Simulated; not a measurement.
# BaF2Ga2H2Pr, r2SCAN: a self-consistent calculation at fixed positions

Program: an electronic-structure code (development build), plane waves with its own PAW datasets. The cell is a stack of two films. It was generated, and needn't be a real material.

## Input

Lengths are in Å, energies in eV and positions fractional. Keys for the starting density, mixing and convergence are left out.

```yaml
crystal:
  lattice:
    - [4.258519, 0.04998, -0.055445]
    - [2.085975, -3.673252, -0.002194]
    - [-0.112535, -0.059829, 8.690558]
  atoms:
    - { symbol: Ba, position: [0.356221, 0.153018, 0.231505] }
    - { symbol: F, position: [0.723116, 0.532497, 0.320046] }
    - { symbol: F, position: [0.095426, 0.817737, 0.130013] }
    - { symbol: Ga, position: [0.272017, 0.905216, 0.836626] }
    - { symbol: Ga, position: [0.622506, 0.258296, 0.868676] }
    - { symbol: H, position: [0.272724, 0.946568, 0.643505] }
    - { symbol: H, position: [0.656569, 0.191983, 0.535766] }
    - { symbol: Pr, position: [0.914823, 0.597002, 0.58606], spin: 2.0 }
kpoints:
  mp_grid: { grid: [5, 5, 2], shift: [0.5, 0.5, 0.5] }
magnetization:
  spin_polarized: true
scf:
  occupations: { method: fermi_dirac }
hamiltonian:
  pseudopotentials: { kind: paw }
  xc: r2scan
basis:
  ecutwfc: 500
```

## Result

- Free energy: -22151.9844 eV per cell, -2768.9980 eV per atom (its zero depends on the PAW datasets)
- Energy extrapolated to zero smearing: -22151.9403 eV per cell
- Valence electrons: 65
- k-points at the start of the run: 25
- Spin: collinear
- Total spin moment of the cell: about 3.1 μB

Electrons near each atom are the smooth valence density's integral over a sphere (radii in Å: Ba 1.40, F 0.96, Ga 1.40, H 0.66, Pr 1.40). The spheres may overlap, only waves up to 11 Å⁻¹ are summed, and the values aren't ionic charges. The spin moments are the program's own, from other spheres that don't overlap.

| Atom | Electrons | Spin moment, μB |
|---|---|---|
| Ba 1 | 7.44 | 0.01 |
| F 2 | 6.77 | 0.01 |
| F 3 | 6.74 | 0.02 |
| Ga 4 | 12.31 | 0.00 |
| Ga 5 | 12.10 | 0.09 |
| H 6 | 0.69 | -0.01 |
| H 7 | 0.66 | 0.00 |
| Pr 8 | 10.40 | 2.16 |

Long-wave Fourier components of the smooth valence density, as its integral over the cell times exp(-iG·r), in electrons:

| h k l | d, Å | Re | Im |
|---|---|---|---|
| 0 0 1 | 8.688 | 6.18 | 6.91 |
| 0 0 2 | 4.344 | -11.3 | 8.82 |
| 1 0 0 | 3.727 | -2.01 | -0.56 |
| 0 1 0 | 3.697 | 2.31 | 2.00 |
| 1 1 0 | 3.653 | 5.56 | -4.31 |
| 1 0 -1 | 3.462 | -7.78 | -5.29 |
| 0 1 1 | 3.418 | 14.1 | 1.81 |
| 1 0 1 | 3.389 | -4.74 | -12.2 |
| 1 1 -1 | 3.386 | 15.1 | -2.45 |
| 0 1 -1 | 3.386 | 9.98 | -8.89 |
| 1 1 1 | 3.349 | 14.9 | 10.3 |
| 0 0 3 | 2.896 | -15.8 | 13.4 |
| 1 0 -2 | 2.870 | 9.24 | 20.8 |
| 0 1 2 | 2.834 | 6.71 | 2.91 |

This state isn't known to be the ground state. An open f shell has many self-consistent states, and a run often ends in a higher one.
